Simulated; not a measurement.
# O10La3Re2, r2SCAN: a self-consistent calculation at fixed positions

Program: an electronic-structure code (development build), plane waves with its own PAW datasets. The cell matches entry 1530887 of the Crystallography Open Database, at 0.994 times its volume per atom.

## Input

Lengths are in Å, energies in eV and positions fractional. Keys for the starting density, mixing and convergence are left out.

```yaml
crystal:
  lattice:
    - [3.94310245, 3.92563522, 0.0]
    - [3.94310245, -3.92563522, 0.0]
    - [3.05063678, 0.0, -6.41306862]
  atoms:
    - { symbol: O, position: [0.6754, 0.6754, 0.5267] }
    - { symbol: O, position: [0.3246, 0.3246, 0.4733] }
    - { symbol: O, position: [0.9037, 0.9037, 0.7189] }
    - { symbol: O, position: [0.0963, 0.0963, 0.2811] }
    - { symbol: La, position: [0.25651, 0.74349, 0.5] }
    - { symbol: La, position: [0.74349, 0.25651, 0.5] }
    - { symbol: O, position: [0.4013, 0.8717, 0.7878] }
    - { symbol: O, position: [0.1283, 0.5987, 0.2122] }
    - { symbol: O, position: [0.5987, 0.1283, 0.2122] }
    - { symbol: O, position: [0.8717, 0.4013, 0.7878] }
    - { symbol: La, position: [0.0, 0.0, 0.0] }
    - { symbol: Re, position: [0.63546, 0.63546, 0.82572] }
    - { symbol: Re, position: [0.36454, 0.36454, 0.17428] }
    - { symbol: O, position: [0.6455, 0.6455, 0.0978] }
    - { symbol: O, position: [0.3545, 0.3545, 0.9022] }
kpoints:
  mp_grid: { grid: [4, 4, 3], shift: [0.0, 0.0, 0.0] }
magnetization:
  spin_polarized: false
scf:
  occupations: { method: cold, width: 0.2058 }
  lower_state_search: "off"
hamiltonian:
  pseudopotentials: { kind: paw }
  xc: r2scan
basis:
  ecutwfc: 500
```

## Result

- Free energy: -46258.2160 eV per cell, -3083.8811 eV per atom (its zero depends on the PAW datasets)
- Energy extrapolated to zero smearing: -46258.2012 eV per cell
- Valence electrons: 123
- k-points at the start of the run: 17
- Spin: not polarised

Electrons near each atom are the smooth valence density's integral over a sphere (radii in Å: O 0.95, La 1.40, Re 1.40). The spheres may overlap, only waves up to 11 Å⁻¹ are summed, and the values aren't ionic charges.

| Atom | Electrons |
|---|---|
| O 1 | 5.76 |
| O 2 | 5.76 |
| O 3 | 5.83 |
| O 4 | 5.83 |
| La 5 | 8.16 |
| La 6 | 8.16 |
| O 7 | 5.77 |
| O 8 | 5.77 |
| O 9 | 5.77 |
| O 10 | 5.77 |
| La 11 | 8.13 |
| Re 12 | 14.77 |
| Re 13 | 14.77 |
| O 14 | 5.76 |
| O 15 | 5.76 |

Long-wave Fourier components of the smooth valence density, as its integral over the cell times exp(-iG·r), in electrons:

| h k l | d, Å | Re | Im |
|---|---|---|---|
| 0 0 1 | 6.413 | 4.33 | 0.00 |
| 0 1 0 | 5.275 | -12.7 | 0.00 |
| 1 0 0 | 5.275 | -12.7 | 0.00 |
| 0 1 1 | 4.912 | -21.4 | 0.00 |
| 1 0 1 | 4.912 | -21.4 | 0.00 |
| 1 -1 0 | 3.926 | 25.2 | 0.00 |
| 1 1 1 | 3.905 | 19.2 | 0.00 |
| 1 1 0 | 3.561 | 5.41 | 0.00 |
| 0 1 -1 | 3.556 | 13.8 | 0.00 |
| 1 0 -1 | 3.556 | 13.8 | 0.00 |
| 1 -1 1 | 3.348 | 14.2 | 0.00 |
| 1 -1 -1 | 3.348 | 14.2 | 0.00 |
| 0 1 2 | 3.235 | -0.89 | 0.00 |
| 1 0 2 | 3.235 | -0.89 | 0.00 |

This state isn't known to be the ground state.
